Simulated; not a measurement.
# LaBi2O4I, PBE: a self-consistent calculation at fixed positions

Program: an electronic-structure code (development build), plane waves with its own PAW datasets. The cell is strained, with displaced atoms. It was generated, and needn't be a real material.

## Input

Lengths are in Å, energies in eV and positions fractional. Keys for the starting density, mixing and convergence are left out.

```yaml
crystal:
  lattice:
    - [4.115942, 0.003226, 0.000427]
    - [0.003226, 4.105152, -0.009321]
    - [0.001031, -0.022495, 9.92471]
  atoms:
    - { symbol: La, position: [0.988012, 0.993499, 0.996695] }
    - { symbol: Bi, position: [0.497018, 0.494814, 0.73855] }
    - { symbol: Bi, position: [0.504214, 0.509193, 0.273209] }
    - { symbol: O, position: [0.500841, 0.016684, 0.850046] }
    - { symbol: O, position: [0.985712, 0.506936, 0.848519] }
    - { symbol: O, position: [0.531069, 0.99444, 0.154705] }
    - { symbol: O, position: [0.981541, 0.503031, 0.145523] }
    - { symbol: I, position: [0.998022, 0.014718, 0.482781] }
kpoints:
  mp_grid: { grid: [5, 5, 2], shift: [0.5, 0.5, 0.0] }
magnetization:
  spin_polarized: false
scf:
  occupations: { method: cold, width: 0.0249 }
  lower_state_search: "off"
hamiltonian:
  pseudopotentials: { kind: paw }
  xc: pbe
basis:
  ecutwfc: 420
```

## Result

- Free energy: -40830.5622 eV per cell, -5103.8203 eV per atom (its zero depends on the PAW datasets)
- Energy extrapolated to zero smearing: -40830.5622 eV per cell
- Valence electrons: 82
- k-points at the start of the run: 26
- Spin: not polarised

Electrons near each atom are the smooth valence density's integral over a sphere (radii in Å: La 1.40, Bi 1.40, O 0.95, I 1.40). The spheres may overlap, only waves up to 11 Å⁻¹ are summed, and the values aren't ionic charges.

| Atom | Electrons |
|---|---|
| La 1 | 8.20 |
| Bi 2 | 12.59 |
| Bi 3 | 12.55 |
| O 4 | 5.62 |
| O 5 | 5.62 |
| O 6 | 5.59 |
| O 7 | 5.59 |
| I 8 | 15.09 |

Long-wave Fourier components of the smooth valence density, as the integral over the cell of the density times exp(-iG·r), in electrons:

| h k l | d, Å | Re | Im |
|---|---|---|---|
| 0 0 1 | 9.925 | 4.61 | -1.44 |
| 0 0 2 | 4.962 | -8.27 | 4.83 |
| 1 0 0 | 4.116 | -1.34 | 2.82 |
| 0 1 0 | 4.105 | -1.44 | -0.70 |
| 1 0 1 | 3.802 | -2.60 | 0.35 |
| 1 0 -1 | 3.802 | -5.26 | 2.58 |
| 0 1 -1 | 3.800 | -5.51 | 2.72 |
| 0 1 1 | 3.787 | -3.12 | -0.23 |
| 0 0 3 | 3.308 | -18.5 | -3.94 |
| 0 1 -2 | 3.170 | 29.8 | -2.42 |
| 1 0 2 | 3.168 | 32.1 | 0.82 |
| 1 0 -2 | 3.168 | 30.4 | -1.20 |
| 0 1 2 | 3.156 | 30.8 | 0.47 |
| 1 1 0 | 2.909 | 11.0 | -0.01 |

This state isn't known to be the ground state.
